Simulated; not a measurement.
# Co4Si4Y2, PBE: a self-consistent calculation at fixed positions

Program: an electronic-structure code (development build), plane waves with its own PAW datasets. The cell is a known structure type with other elements put in, at an estimated volume. It was generated, and needn't be a real material.

## Input

Lengths are in Å, energies in eV and positions fractional. Keys for the starting density, mixing and convergence are left out.

```yaml
crystal:
  lattice:
    - [0.0, 4.931113, 3.066814]
    - [0.0, -4.931113, 3.066814]
    - [5.776341, 0.0, -3.066814]
  atoms:
    - { symbol: Co, position: [0.74763, 0.49763, 0.99526] }
    - { symbol: Co, position: [0.00237, 0.75237, 0.50474] }
    - { symbol: Co, position: [0.25237, 0.50237, 0.00474] }
    - { symbol: Co, position: [0.99763, 0.24763, 0.49526] }
    - { symbol: Si, position: [0.696, 0.804, 0.25] }
    - { symbol: Si, position: [0.054, 0.446, 0.25] }
    - { symbol: Si, position: [0.304, 0.196, 0.75] }
    - { symbol: Si, position: [0.946, 0.554, 0.75] }
    - { symbol: "Y", position: [0.375, 0.125, 0.25] }
    - { symbol: "Y", position: [0.625, 0.875, 0.75] }
kpoints:
  mp_grid: { grid: [4, 4, 3], shift: [0.0, 0.0, 0.5] }
magnetization:
  spin_polarized: false
scf:
  occupations: { method: fermi_dirac, width: 0.0169 }
  lower_state_search: "off"
hamiltonian:
  pseudopotentials: { kind: paw }
  xc: pbe
basis:
  ecutwfc: 420
```

## Result

- Free energy: -30751.0054 eV per cell, -3075.1005 eV per atom (its zero depends on the PAW datasets)
- Energy extrapolated to zero smearing: -30750.9978 eV per cell
- Valence electrons: 106
- k-points at the start of the run: 17
- Spin: not polarised

Electrons near each atom are the smooth valence density's integral over a sphere (radii in Å: Co 1.39, Si 1.40, Y 1.40). The spheres may overlap, only waves up to 11 Å⁻¹ are summed, and the values aren't ionic charges.

| Atom | Electrons |
|---|---|
| Co 1 | 17.10 |
| Co 2 | 17.10 |
| Co 3 | 17.10 |
| Co 4 | 17.10 |
| Si 5 | 3.72 |
| Si 6 | 3.72 |
| Si 7 | 3.72 |
| Si 8 | 3.72 |
| Y 9 | 8.71 |
| Y 10 | 8.71 |

Long-wave Fourier components of the smooth valence density, as its integral over the cell times exp(-iG·r), in electrons:

| h k l | d, Å | Re | Im |
|---|---|---|---|
| 0 1 0 | 4.748 | -21.5 | 0.00 |
| 0 1 -1 | 4.748 | -21.5 | 0.00 |
| 1 0 0 | 4.748 | 21.5 | 0.00 |
| 1 0 -1 | 4.748 | -21.5 | 0.00 |
| 1 -1 1 | 3.750 | -6.76 | 0.00 |
| 1 -1 -1 | 3.750 | 6.76 | 0.00 |
| 0 1 1 | 3.096 | -33.1 | 0.00 |
| 0 1 -2 | 3.096 | -33.1 | 0.00 |
| 1 0 1 | 3.096 | -33.1 | 0.00 |
| 1 0 -2 | 3.096 | 33.1 | 0.00 |
| 0 0 2 | 2.888 | 35.6 | 0.00 |
| 1 -2 0 | 2.810 | -15.0 | 0.00 |
| 1 -2 1 | 2.810 | 15.0 | 0.00 |
| 2 -1 0 | 2.810 | 15.0 | 0.00 |

This state isn't known to be the ground state.
